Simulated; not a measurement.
# B2Na2P4K4, a composed functional: a self-consistent calculation at fixed positions

Program: an electronic-structure code (development build), plane waves with its own PAW datasets. The cell is a known structure type with other elements put in, at an estimated volume, with no exact symmetry. It was generated, and needn't be a real material.

## Input

Lengths are in Å, energies in eV and positions fractional. Keys for the starting density, mixing and convergence are left out.

```yaml
crystal:
  lattice:
    - [0.01605062, 4.96778177, 0.03396901]
    - [6.26549196, -2.46374207, -0.00658672]
    - [-0.07284204, 2.41326926, -10.33800551]
  atoms:
    - { symbol: B, position: [0.509853, 0.989722, 0.995858] }
    - { symbol: Na, position: [0.315146, 0.456229, 0.854606] }
    - { symbol: Na, position: [0.71401, 0.542641, 0.125266] }
    - { symbol: P, position: [0.438678, 0.306997, 0.374386] }
    - { symbol: P, position: [0.546375, 0.701124, 0.628377] }
    - { symbol: K, position: [0.020606, 0.849572, 0.820764] }
    - { symbol: K, position: [0.956458, 0.134377, 0.18605] }
    - { symbol: B, position: [0.512379, 0.488721, 0.487002] }
    - { symbol: P, position: [0.330794, 0.767962, 0.079828] }
    - { symbol: P, position: [0.662554, 0.22618, 0.919584] }
    - { symbol: K, position: [0.145882, 0.762638, 0.409967] }
    - { symbol: K, position: [0.853357, 0.249586, 0.581644] }
kpoints:
  mp_grid: { grid: [4, 3, 2], shift: [0.5, 0.5, 0.5] }
magnetization:
  spin_polarized: false
scf:
  occupations: { method: gaussian, width: 0.0588 }
  lower_state_search: "off"
hamiltonian:
  pseudopotentials: { kind: paw }
  xc: { exchange: { b88: 0.48, slater: 0.52 }, correlation: pbe }
basis:
  ecutwfc: 420
```

## Result

- Free energy: -12211.9462 eV per cell, -1017.6622 eV per atom (its zero depends on the PAW datasets)
- Energy extrapolated to zero smearing: -12211.9462 eV per cell
- Valence electrons: 80
- k-points at the start of the run: 12
- Spin: not polarised

Electrons near each atom are the smooth valence density's integral over a sphere (radii in Å: B 1.15, Na 1.40, P 1.39, K 1.40). The spheres may overlap, only waves up to 11 Å⁻¹ are summed, and the values aren't ionic charges.

| Atom | Electrons |
|---|---|
| B 1 | 3.36 |
| Na 2 | 8.29 |
| Na 3 | 8.29 |
| P 4 | 4.86 |
| P 5 | 4.44 |
| K 6 | 7.83 |
| K 7 | 7.82 |
| B 8 | 3.06 |
| P 9 | 4.85 |
| P 10 | 4.79 |
| K 11 | 7.84 |
| K 12 | 7.84 |

Long-wave Fourier components of the smooth valence density, as its integral over the cell times exp(-iG·r), in electrons:

| h k l | d, Å | Re | Im |
|---|---|---|---|
| 0 0 1 | 10.354 | 5.54 | 0.17 |
| 0 1 0 | 6.273 | -7.30 | 0.53 |
| 0 1 -1 | 5.388 | 1.73 | 2.16 |
| 0 1 1 | 5.343 | -0.74 | -0.02 |
| 0 0 2 | 5.177 | 3.80 | 0.93 |
| 1 0 0 | 4.533 | 2.31 | 1.30 |
| 1 -1 0 | 4.507 | 2.11 | -0.84 |
| 1 0 1 | 4.502 | 0.10 | -0.09 |
| 1 -1 1 | 4.490 | -1.32 | 0.35 |
| 0 1 -2 | 4.011 | 1.08 | -0.39 |
| 0 1 2 | 3.975 | -6.30 | 0.11 |
| 1 0 -1 | 3.873 | -7.01 | 2.41 |
| 1 -1 -1 | 3.849 | 10.2 | -1.67 |
| 1 -1 2 | 3.817 | -2.87 | 0.15 |

This state isn't known to be the ground state.
